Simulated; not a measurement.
# W2In2, PBEsol: a self-consistent calculation at fixed positions

Program: an electronic-structure code (development build), plane waves with its own PAW datasets. The cell is a known structure type with other elements put in, then strained and with its atoms displaced. It was generated, and needn't be a real material.

## Input

Lengths are in Å, energies in eV and positions fractional. Keys for the starting density, mixing and convergence are left out.

```yaml
crystal:
  lattice:
    - [4.098794, 0.100103, 0.17015]
    - [-1.962705, 3.655072, -0.05239]
    - [0.242167, 0.053715, 6.101939]
  atoms:
    - { symbol: W, position: [0.984453, 0.985135, 0.00101] }
    - { symbol: W, position: [0.993789, 0.007388, 0.511444] }
    - { symbol: In, position: [0.346499, 0.669511, 0.23758] }
    - { symbol: In, position: [0.671415, 0.333148, 0.747913] }
kpoints:
  mp_grid: { grid: [5, 5, 3], shift: [0.0, 0.5, 0.0] }
magnetization:
  spin_polarized: false
scf:
  occupations: { method: fermi_dirac }
  lower_state_search: "off"
hamiltonian:
  pseudopotentials: { kind: paw }
  xc: pbesol
basis:
  ecutwfc: 420
```

## Result

- Free energy: -31557.7221 eV per cell, -7889.4305 eV per atom (its zero depends on the PAW datasets)
- Energy extrapolated to zero smearing: -31557.6481 eV per cell
- Valence electrons: 54
- k-points at the start of the run: 38
- Spin: not polarised

Electrons near each atom are the smooth valence density's integral over a sphere (radii in Å: W 1.40, In 1.40). The spheres may overlap, only waves up to 11 Å⁻¹ are summed, and the values aren't ionic charges.

| Atom | Electrons |
|---|---|
| W 1 | 12.16 |
| W 2 | 12.13 |
| In 3 | 11.69 |
| In 4 | 11.73 |

Long-wave Fourier components of the smooth valence density, as its integral over the cell times exp(-iG·r), in electrons:

| h k l | d, Å | Re | Im |
|---|---|---|---|
| 0 0 1 | 6.086 | 0.76 | 0.81 |
| 0 1 0 | 3.702 | 9.08 | 0.50 |
| 1 0 0 | 3.650 | 8.41 | 1.76 |
| 1 -1 0 | 3.508 | 8.71 | 1.18 |
| 1 0 1 | 3.245 | -14.0 | 1.16 |
| 0 1 1 | 3.183 | 13.6 | 2.13 |
| 0 1 -1 | 3.142 | -13.9 | 1.32 |
| 1 -1 1 | 3.125 | 13.4 | -0.13 |
| 0 0 2 | 3.043 | -0.80 | -2.56 |
| 1 0 -1 | 3.026 | 12.6 | -1.36 |
| 1 -1 -1 | 2.961 | -13.0 | 0.19 |
| 1 0 2 | 2.434 | 16.5 | 0.11 |
| 1 -1 2 | 2.373 | 16.8 | -0.06 |
| 0 1 2 | 2.368 | 16.7 | -0.05 |

This state isn't known to be the ground state.
